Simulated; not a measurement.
# GdO2, r2SCAN +U with spin-orbit coupling: a self-consistent calculation at fixed positions

Program: an electronic-structure code (development build), plane waves with its own PAW datasets. The cell is a known structure type with other elements put in, then strained and with its atoms displaced. It was generated, and needn't be a real material.

## Input

Lengths are in Å, energies in eV and positions fractional. Keys for the starting density, mixing and convergence are left out.

```yaml
crystal:
  lattice:
    - [-0.002113, 2.827737, 2.790697]
    - [2.766474, 0.0065, 2.782085]
    - [2.797621, 2.850272, -0.024647]
  atoms:
    - { symbol: Gd, position: [0.980614, 0.041501, 0.00601], spin: 7, spin_axis: [0.70047, 0.71365, -0.00617] }
    - { symbol: O, position: [0.296185, 0.266064, 0.224517] }
    - { symbol: O, position: [0.767846, 0.766953, 0.732405] }
kpoints:
  mp_grid: { grid: [6, 6, 6], shift: [0.0, 0.0, 0.0] }
magnetization:
  noncollinear: true
  spin_orbit: true
scf:
  occupations: { method: gaussian, width: 0.0666 }
hamiltonian:
  pseudopotentials: { kind: paw_fr }
  xc: r2scan
  hubbard:
    projectors: all-electron-ortho-atomic
    sites: [{ species: Gd, l: f, u_eff: 6.42 }]
basis:
  ecutwfc: 500
```

## Result

- Free energy: -10467.5232 eV per cell, -3489.1744 eV per atom (its zero depends on the PAW datasets)
- Energy extrapolated to zero smearing: -10467.5209 eV per cell
- Valence electrons: 30
- k-points at the start of the run: 216
- Spin: spinor wavefunctions
- Total spin moment of the cell: about (4.2, 4.3, 0.0) μB

Electrons near each atom are the smooth valence density's integral over a sphere (radii in Å: Gd 1.40, O 0.95). The spheres may overlap, only waves up to 11 Å⁻¹ are summed, and the values aren't ionic charges. The spin moments are the program's own, under a smooth weight round each atom that overlaps its neighbours', so an atom can show some of a neighbour's spin and they needn't add up to the total.

| Atom | Electrons | Spin moment (x, y, z), μB |
|---|---|---|
| Gd 1 | 15.67 | 4.69, 4.78, -0.04 |
| O 2 | 5.60 | -0.26, -0.26, 0.00 |
| O 3 | 5.59 | -0.29, -0.29, 0.00 |

Eigenvalues of the Hubbard occupation matrices (spin and orbital together):

- Gd 1 4f: 0.00 0.00 0.00 0.00 0.00 0.01 0.01 0.99 1.00 1.00 1.00 1.00 1.00 1.00

Long-wave Fourier components of the smooth valence density, as its integral over the cell times exp(-iG·r), in electrons:

| h k l | d, Å | Re | Im |
|---|---|---|---|
| 0 0 1 | 3.270 | 11.4 | -0.40 |
| 1 0 0 | 3.235 | 10.1 | 1.52 |
| 1 1 1 | 3.232 | 11.5 | -2.03 |
| 0 1 0 | 3.221 | 10.7 | -2.86 |
| 1 0 1 | 2.836 | 1.21 | 1.40 |
| 1 1 0 | 2.799 | 1.49 | 1.23 |
| 0 1 1 | 2.783 | 0.73 | -3.15 |
| 0 1 -1 | 1.997 | 12.2 | -2.85 |
| 1 1 2 | 1.996 | 12.3 | -1.59 |
| 2 1 1 | 1.986 | 11.9 | -2.50 |
| 1 0 -1 | 1.985 | 12.0 | -0.96 |
| 1 -1 0 | 1.976 | 11.8 | 1.79 |
| 1 2 1 | 1.962 | 11.3 | -4.25 |
| 1 0 2 | 1.714 | 5.11 | 0.30 |

This state isn't known to be the ground state.
